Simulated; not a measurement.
# Br4Be2, r2SCAN: a self-consistent calculation at fixed positions

Program: an electronic-structure code (development build), plane waves with its own PAW datasets. The cell is a crystal's, with a point defect. It was generated, and needn't be a real material.

## Input

Lengths are in Å, energies in eV and positions fractional. Keys for the starting density, mixing and convergence are left out.

```yaml
crystal:
  lattice:
    - [0.078137, 0.022593, 5.610191]
    - [5.654377, -0.0047, 0.078504]
    - [2.783729, 5.249639, -2.744639]
  atoms:
    - { symbol: Br, position: [0.141708, 0.090437, 0.234987] }
    - { symbol: Br, position: [0.874826, 0.894173, 0.750251] }
    - { symbol: Be, position: [0.347063, 0.35876, 0.723197] }
    - { symbol: Br, position: [0.583829, 0.696075, 0.194969] }
    - { symbol: Be, position: [0.246878, 0.979024, 0.01734] }
    - { symbol: Br, position: [0.723191, 0.996588, 0.004464] }
kpoints:
  mp_grid: { grid: [4, 4, 4], shift: [0.5, 0.5, 0.5] }
magnetization:
  spin_polarized: false
scf:
  occupations: { method: fermi_dirac }
  lower_state_search: "off"
hamiltonian:
  pseudopotentials: { kind: paw }
  xc: r2scan
basis:
  ecutwfc: 500
```

## Result

- Free energy: -11350.6761 eV per cell, -1891.7793 eV per atom (its zero depends on the PAW datasets)
- Energy extrapolated to zero smearing: -11350.6393 eV per cell
- Valence electrons: 32
- k-points at the start of the run: 32
- Spin: not polarised

Electrons near each atom are the smooth valence density's integral over a sphere (radii in Å: Br 1.40, Be 1.31). The spheres may overlap, only waves up to 11 Å⁻¹ are summed, and the values aren't ionic charges.

| Atom | Electrons |
|---|---|
| Br 1 | 6.27 |
| Br 2 | 6.21 |
| Be 3 | 1.27 |
| Br 4 | 6.54 |
| Be 5 | 2.34 |
| Br 6 | 6.75 |

Long-wave Fourier components of the smooth valence density, as its integral over the cell times exp(-iG·r), in electrons:

| h k l | d, Å | Re | Im |
|---|---|---|---|
| 0 0 1 | 5.263 | 8.34 | -3.84 |
| 0 1 0 | 4.984 | 12.1 | 4.44 |
| 0 1 1 | 4.976 | 5.34 | 2.01 |
| 1 0 0 | 4.966 | 1.18 | 4.75 |
| 1 0 -1 | 4.933 | 2.31 | 0.30 |
| 1 1 0 | 4.038 | -0.87 | -0.05 |
| 1 -1 -1 | 3.927 | 0.06 | 5.73 |
| 1 1 1 | 3.211 | -10.4 | 1.37 |
| 1 1 -1 | 3.197 | 9.01 | 0.82 |
| 1 -1 0 | 3.158 | 8.23 | 3.87 |
| 1 -1 -2 | 3.137 | -9.85 | 3.54 |
| 1 0 1 | 2.986 | -3.64 | 4.91 |
| 0 1 -1 | 2.984 | 3.64 | 0.56 |
| 0 1 2 | 2.979 | 0.65 | -1.83 |

This state isn't known to be the ground state.
